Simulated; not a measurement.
# YS, B3LYP: a self-consistent calculation at fixed positions

Program: an electronic-structure code (development build), plane waves with its own PAW datasets. The cell is a known structure type with other elements put in, at an estimated volume. It was generated, and needn't be a real material.

## Input

Lengths are in Å, energies in eV and positions fractional. Keys for the starting density, mixing and convergence are left out.

```yaml
crystal:
  lattice:
    - [0.0, 2.827964, 2.827964]
    - [2.827964, 0.0, 2.827964]
    - [2.827964, 2.827964, 0.0]
  atoms:
    - { symbol: "Y", position: [0.0, 0.0, 0.0] }
    - { symbol: S, position: [0.5, 0.5, 0.5] }
kpoints:
  mp_grid: { grid: [3, 3, 3], shift: [0, 0, 0] }
magnetization:
  spin_polarized: false
scf:
  occupations: { method: fermi_dirac, width: 0.0999 }
hamiltonian:
  pseudopotentials: { kind: paw }
  xc: b3lyp
basis:
  ecutwfc: 420
```

## Result

The hybrid ran on the mesh above. Its free energy and density were then corrected to a 6×6×6 mesh, by adding the change that a BLYP run showed between the two meshes.

- Free energy: -4771.3247 eV per cell, -2385.6623 eV per atom (its zero depends on the PAW datasets)
- Valence electrons: 17
- k-points at the start of the run: 4
- Spin: not polarised

Electrons near each atom are the smooth valence density's integral over a sphere (radii in Å: Y 1.40, S 1.32). The spheres may overlap, only waves up to 11 Å⁻¹ are summed, and the values aren't ionic charges.

| Atom | Electrons |
|---|---|
| Y 1 | 8.86 |
| S 2 | 5.50 |

Long-wave Fourier components of the smooth valence density, as its integral over the cell times exp(-iG·r), in electrons:

| h k l | d, Å | Re | Im |
|---|---|---|---|
| 0 0 1 | 3.265 | 2.66 | 0.00 |
| 0 1 0 | 3.265 | 2.66 | 0.00 |
| 1 0 0 | 3.265 | 2.66 | 0.00 |
| 1 1 1 | 3.265 | 2.66 | 0.00 |
| 0 1 1 | 2.828 | 7.27 | 0.00 |
| 1 0 1 | 2.828 | 7.27 | 0.00 |
| 1 1 0 | 2.828 | 7.27 | 0.00 |
| 0 1 -1 | 2.000 | 3.64 | 0.00 |
| 1 0 -1 | 2.000 | 3.64 | 0.00 |
| 1 1 2 | 2.000 | 3.64 | 0.00 |
| 1 2 1 | 2.000 | 3.64 | 0.00 |
| 1 -1 0 | 2.000 | 3.64 | 0.00 |
| 2 1 1 | 2.000 | 3.64 | 0.00 |
| 1 1 -1 | 1.705 | 1.72 | 0.00 |

This state isn't known to be the ground state.
